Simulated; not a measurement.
# B2Rh6Dy2, PBE: a self-consistent calculation at fixed positions

Program: an electronic-structure code (development build), plane waves with its own PAW datasets. The cell is disordered. It was generated, and needn't be a real material.

## Input

Lengths are in Å, energies in eV and positions fractional. Keys for the starting density, mixing and convergence are left out.

```yaml
crystal:
  lattice:
    - [4.98694, 1.308791, 0.138761]
    - [0.678044, 5.171053, 1.00084]
    - [-0.651575, -1.407453, 5.944417]
  atoms:
    - { symbol: B, position: [0.513344, 0.13169, 0.91545] }
    - { symbol: B, position: [0.059627, 0.991126, 0.577836] }
    - { symbol: Rh, position: [0.79871, 0.749641, 0.673719] }
    - { symbol: Rh, position: [0.827175, 0.249564, 0.820015] }
    - { symbol: Rh, position: [0.205172, 0.317774, 0.661047] }
    - { symbol: Rh, position: [0.235618, 0.862446, 0.994852] }
    - { symbol: Rh, position: [0.005494, 0.233357, 0.294829] }
    - { symbol: Rh, position: [0.946338, 0.598567, 0.050995] }
    - { symbol: Dy, position: [0.388183, 0.605382, 0.408349] }
    - { symbol: Dy, position: [0.604851, 0.016572, 0.288603] }
kpoints:
  mp_grid: { grid: [4, 4, 3], shift: [0.5, 0.5, 0.0] }
magnetization:
  spin_polarized: false
scf:
  occupations: { method: fermi_dirac }
  lower_state_search: "off"
hamiltonian:
  pseudopotentials: { kind: paw }
  xc: pbe
basis:
  ecutwfc: 420
```

## Result

- Free energy: -59930.8051 eV per cell, -5993.0805 eV per atom (its zero depends on the PAW datasets)
- Energy extrapolated to zero smearing: -59930.0379 eV per cell
- Valence electrons: 148
- k-points at the start of the run: 24
- Spin: not polarised

Electrons near each atom are the smooth valence density's integral over a sphere (radii in Å: B 1.15, Rh 1.40, Dy 1.40). The spheres may overlap, only waves up to 11 Å⁻¹ are summed, and the values aren't ionic charges.

| Atom | Electrons |
|---|---|
| B 1 | 2.77 |
| B 2 | 2.93 |
| Rh 3 | 16.44 |
| Rh 4 | 16.61 |
| Rh 5 | 16.70 |
| Rh 6 | 16.30 |
| Rh 7 | 16.54 |
| Rh 8 | 16.51 |
| Dy 9 | 18.15 |
| Dy 10 | 18.30 |

Long-wave Fourier components of the smooth valence density, as its integral over the cell times exp(-iG·r), in electrons:

| h k l | d, Å | Re | Im |
|---|---|---|---|
| 0 0 1 | 6.087 | -2.28 | -3.11 |
| 0 1 0 | 4.922 | 0.50 | -1.07 |
| 1 0 0 | 4.743 | 17.7 | 1.32 |
| 1 1 0 | 4.310 | -10.2 | -5.32 |
| 1 0 -1 | 3.988 | 22.7 | -9.56 |
| 0 1 -1 | 3.835 | 2.51 | 15.1 |
| 0 1 1 | 3.820 | 10.5 | -2.18 |
| 1 1 -1 | 3.727 | 3.85 | -1.56 |
| 1 0 1 | 3.536 | 11.0 | 16.0 |
| 1 1 1 | 3.340 | 2.52 | -11.2 |
| 0 0 2 | 3.044 | -12.1 | 7.35 |
| 1 -1 0 | 2.916 | -10.9 | 20.1 |
| 1 0 -2 | 2.719 | 0.38 | -7.34 |
| 1 -1 -1 | 2.708 | -38.5 | -44.0 |

This state isn't known to be the ground state.
